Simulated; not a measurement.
# PLa, a composed functional: a self-consistent calculation at fixed positions

Program: an electronic-structure code (development build), plane waves with its own PAW datasets. The cell is a known structure type with other elements put in, at an estimated volume. It was generated, and needn't be a real material.

## Input

Lengths are in Å, energies in eV and positions fractional. Keys for the starting density, mixing and convergence are left out.

```yaml
crystal:
  lattice:
    - [0.0, 2.946628, 2.946628]
    - [2.946628, 0.0, 2.946628]
    - [2.946628, 2.946628, 0.0]
  atoms:
    - { symbol: P, position: [0.0, 0.0, 0.0] }
    - { symbol: La, position: [0.5, 0.5, 0.5] }
kpoints:
  mp_grid: { grid: [5, 5, 5], shift: [0.0, 0.0, 0.0] }
magnetization:
  spin_polarized: false
scf:
  occupations: { method: fermi_dirac }
  lower_state_search: "off"
hamiltonian:
  pseudopotentials: { kind: paw }
  xc: { exchange: rpbe, correlation: pbe }
basis:
  ecutwfc: 420
```

## Result

- Free energy: -7021.7324 eV per cell, -3510.8662 eV per atom (its zero depends on the PAW datasets)
- Energy extrapolated to zero smearing: -7021.7213 eV per cell
- Valence electrons: 16
- k-points at the start of the run: 10
- Spin: not polarised

Electrons near each atom are the smooth valence density's integral over a sphere (radii in Å: P 1.39, La 1.40). The spheres may overlap, only waves up to 11 Å⁻¹ are summed, and the values aren't ionic charges.

| Atom | Electrons |
|---|---|
| P 1 | 4.62 |
| La 2 | 8.25 |

Long-wave Fourier components of the smooth valence density, as its integral over the cell times exp(-iG·r), in electrons:

| h k l | d, Å | Re | Im |
|---|---|---|---|
| 0 0 1 | 3.402 | -2.50 | 0.00 |
| 0 1 0 | 3.402 | -2.50 | 0.00 |
| 1 0 0 | 3.402 | -2.50 | 0.00 |
| 1 1 1 | 3.402 | -2.50 | 0.00 |
| 0 1 1 | 2.947 | 5.67 | 0.00 |
| 1 0 1 | 2.947 | 5.67 | 0.00 |
| 1 1 0 | 2.947 | 5.67 | 0.00 |
| 1 2 1 | 2.084 | 2.05 | 0.00 |
| 2 1 1 | 2.084 | 2.05 | 0.00 |
| 0 1 -1 | 2.084 | 2.05 | 0.00 |
| 1 0 -1 | 2.084 | 2.05 | 0.00 |
| 1 1 2 | 2.084 | 2.05 | 0.00 |
| 1 -1 0 | 2.084 | 2.05 | 0.00 |
| 0 1 2 | 1.777 | -0.85 | 0.00 |

This state isn't known to be the ground state.
